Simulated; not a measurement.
# Ba2H2S2, PBE: a self-consistent calculation at fixed positions

Program: an electronic-structure code (development build), plane waves with its own PAW datasets. The cell is a known structure type with other elements put in, at an estimated volume. It was generated, and needn't be a real material.

## Input

Lengths are in Å, energies in eV and positions fractional. Keys for the starting density, mixing and convergence are left out.

```yaml
crystal:
  lattice:
    - [4.33862, 0.0, 0.0]
    - [0.0, 4.33862, 0.0]
    - [0.0, 0.0, 7.069578]
  atoms:
    - { symbol: Ba, position: [0.0, 0.5, 0.19] }
    - { symbol: Ba, position: [0.5, 0.0, 0.81] }
    - { symbol: H, position: [0.0, 0.0, 0.0] }
    - { symbol: H, position: [0.5, 0.5, 0.0] }
    - { symbol: S, position: [0.0, 0.5, 0.68] }
    - { symbol: S, position: [0.5, 0.0, 0.32] }
kpoints:
  mp_grid: { grid: [4, 4, 3], shift: [0.0, 0.0, 0.5] }
magnetization:
  spin_polarized: false
scf:
  occupations: { method: methfessel_paxton, width: 0.1583 }
  lower_state_search: "off"
hamiltonian:
  pseudopotentials: { kind: paw }
  xc: pbe
basis:
  ecutwfc: 420
```

## Result

- Free energy: -13739.2021 eV per cell, -2289.8670 eV per atom (its zero depends on the PAW datasets)
- Energy extrapolated to zero smearing: -13739.2037 eV per cell
- Valence electrons: 34
- k-points at the start of the run: 12
- Spin: not polarised

Electrons near each atom are the smooth valence density's integral over a sphere (radii in Å: Ba 1.40, H 0.66, S 1.32). The spheres may overlap, only waves up to 11 Å⁻¹ are summed, and the values aren't ionic charges.

| Atom | Electrons |
|---|---|
| Ba 1 | 7.40 |
| Ba 2 | 7.40 |
| H 3 | 0.61 |
| H 4 | 0.61 |
| S 5 | 5.11 |
| S 6 | 5.11 |

Long-wave Fourier components of the smooth valence density, as its integral over the cell times exp(-iG·r), in electrons:

| h k l | d, Å | Re | Im |
|---|---|---|---|
| 0 0 1 | 7.070 | 3.32 | 0.00 |
| 0 1 1 | 3.698 | 0.00 | 2.39 |
| 0 1 -1 | 3.698 | 0.00 | -2.39 |
| 1 0 1 | 3.698 | 0.00 | -2.39 |
| 1 0 -1 | 3.698 | 0.00 | 2.39 |
| 0 0 2 | 3.535 | -9.21 | 0.00 |
| 1 1 0 | 3.068 | -11.0 | 0.00 |
| 1 -1 0 | 3.068 | -11.0 | 0.00 |
| 1 1 1 | 2.814 | 1.11 | 0.00 |
| 1 1 -1 | 2.814 | 1.11 | 0.00 |
| 1 -1 1 | 2.814 | 1.11 | 0.00 |
| 1 -1 -1 | 2.814 | 1.11 | 0.00 |
| 0 1 2 | 2.740 | 0.00 | 7.28 |
| 0 1 -2 | 2.740 | 0.00 | -7.28 |

This state isn't known to be the ground state.
